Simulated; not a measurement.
# Yb2Br4, B3LYP: a self-consistent calculation at fixed positions

Program: an electronic-structure code (development build), plane waves with its own PAW datasets. The cell matches entry 1534245 of the Crystallography Open Database, at 1.042 times its volume per atom.

## Input

Lengths are in Å, energies in eV and positions fractional. Keys for the starting density, mixing and convergence are left out.

```yaml
crystal:
  lattice:
    - [6.721943, 0.0, 0.0]
    - [0.0, 7.026103, 0.0]
    - [0.0, 0.0, 4.430602]
  atoms:
    - { symbol: Yb, position: [0.0, 0.0, 0.0] }
    - { symbol: Yb, position: [0.5, 0.5, 0.5] }
    - { symbol: Br, position: [0.2636, 0.3417, 0.0] }
    - { symbol: Br, position: [0.7364, 0.6583, 0.0] }
    - { symbol: Br, position: [0.7636, 0.1583, 0.5] }
    - { symbol: Br, position: [0.2364, 0.8417, 0.5] }
kpoints:
  mp_grid: { grid: [2, 2, 2], shift: [0, 0, 0] }
magnetization:
  spin_polarized: false
scf:
  occupations: { method: fermi_dirac }
hamiltonian:
  pseudopotentials: { kind: paw }
  xc: b3lyp
basis:
  ecutwfc: 420
```

## Result

The hybrid ran on the mesh above. Its free energy and density were then corrected to a 3×3×4 mesh, by adding the change that a BLYP run showed between the two meshes.

- Free energy: -38801.8438 eV per cell, -6466.9740 eV per atom (its zero depends on the PAW datasets)
- Valence electrons: 76
- k-points at the start of the run: 8
- Spin: not polarised

Electrons near each atom are the smooth valence density's integral over a sphere (radii in Å: Yb 1.40, Br 1.40). The spheres may overlap, only waves up to 11 Å⁻¹ are summed, and the values aren't ionic charges.

| Atom | Electrons |
|---|---|
| Yb 1 | 22.04 |
| Yb 2 | 22.04 |
| Br 3 | 6.15 |
| Br 4 | 6.15 |
| Br 5 | 6.15 |
| Br 6 | 6.15 |

Long-wave Fourier components of the smooth valence density, as its integral over the cell times exp(-iG·r), in electrons:

| h k l | d, Å | Re | Im |
|---|---|---|---|
| 1 1 0 | 4.857 | 41.2 | 0.00 |
| 1 -1 0 | 4.857 | 41.2 | 0.00 |
| 0 1 1 | 3.748 | 28.1 | 0.00 |
| 0 1 -1 | 3.748 | 28.1 | 0.00 |
| 1 0 1 | 3.699 | 35.3 | 0.00 |
| 1 0 -1 | 3.699 | 35.3 | 0.00 |
| 0 2 0 | 3.513 | 29.9 | 0.00 |
| 2 0 0 | 3.361 | 21.5 | 0.00 |
| 1 1 1 | 3.273 | -11.3 | 0.00 |
| 1 1 -1 | 3.273 | -11.3 | 0.00 |
| 1 -1 1 | 3.273 | 11.3 | 0.00 |
| 1 -1 -1 | 3.273 | 11.3 | 0.00 |
| 1 2 0 | 3.114 | 11.3 | 0.00 |
| 1 -2 0 | 3.114 | -11.3 | 0.00 |

This state isn't known to be the ground state.
